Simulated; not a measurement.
# Pb2VO6, PBE: a self-consistent calculation at fixed positions

Program: an electronic-structure code (development build), plane waves with its own PAW datasets. The cell is a crystal's, with a point defect. It was generated, and needn't be a real material.

## Input

Lengths are in Å, energies in eV and positions fractional. Keys for the starting density, mixing and convergence are left out.

```yaml
crystal:
  lattice:
    - [7.745184, 0.010025, -0.011378]
    - [0.005013, 3.848592, -0.034621]
    - [-0.00702, -0.042723, 4.811809]
  atoms:
    - { symbol: Pb, position: [0.999663, 0.012331, 0.000686] }
    - { symbol: Pb, position: [0.50657, 0.996357, 0.994834] }
    - { symbol: V, position: [0.74841, 0.509994, 0.579116] }
    - { symbol: O, position: [0.249822, 0.499843, 0.215268] }
    - { symbol: O, position: [0.745578, 0.497064, 0.202158] }
    - { symbol: O, position: [0.246658, 0.003496, 0.708848] }
    - { symbol: O, position: [0.751572, 0.988096, 0.696066] }
    - { symbol: O, position: [0.998481, 0.498375, 0.70166] }
    - { symbol: O, position: [0.496619, 0.499677, 0.690216] }
kpoints:
  mp_grid: { grid: [3, 5, 4], shift: [0.0, 0.5, 0.0] }
magnetization:
  spin_polarized: false
scf:
  occupations: { method: fermi_dirac }
  lower_state_search: "off"
hamiltonian:
  pseudopotentials: { kind: paw }
  xc: pbe
total_charge: -1
basis:
  ecutwfc: 420
```

## Result

- Free energy: -30115.8177 eV per cell, -3346.2020 eV per atom (its zero depends on the PAW datasets)
- Energy extrapolated to zero smearing: -30115.6877 eV per cell
- Valence electrons: 78
- k-points at the start of the run: 31
- Spin: not polarised

Electrons near each atom are the smooth valence density's integral over a sphere (radii in Å: Pb 1.40, V 1.40, O 0.95). The spheres may overlap, only waves up to 11 Å⁻¹ are summed, and the values aren't ionic charges.

| Atom | Electrons |
|---|---|
| Pb 1 | 11.91 |
| Pb 2 | 11.90 |
| V 3 | 12.90 |
| O 4 | 5.28 |
| O 5 | 5.58 |
| O 6 | 5.35 |
| O 7 | 5.70 |
| O 8 | 5.53 |
| O 9 | 5.52 |

Long-wave Fourier components of the smooth valence density, as its integral over the cell times exp(-iG·r), in electrons:

| h k l | d, Å | Re | Im |
|---|---|---|---|
| 1 0 0 | 7.745 | -0.08 | 12.1 |
| 0 0 1 | 4.811 | 7.70 | 15.3 |
| 1 0 -1 | 4.092 | 4.96 | -8.06 |
| 1 0 1 | 4.082 | -4.22 | -8.02 |
| 2 0 0 | 3.873 | -1.15 | -1.00 |
| 0 1 0 | 3.848 | -1.31 | 0.22 |
| 1 1 0 | 3.450 | -0.62 | -9.33 |
| 1 -1 0 | 3.443 | 1.32 | -7.56 |
| 0 1 -1 | 3.032 | 20.9 | -5.85 |
| 2 0 -1 | 3.021 | 19.9 | -5.31 |
| 2 0 1 | 3.013 | 19.2 | 4.15 |
| 0 1 1 | 2.979 | 19.6 | 3.88 |
| 1 1 -1 | 2.827 | -3.55 | 6.89 |
| 1 -1 1 | 2.819 | 2.72 | 7.60 |

This state isn't known to be the ground state.
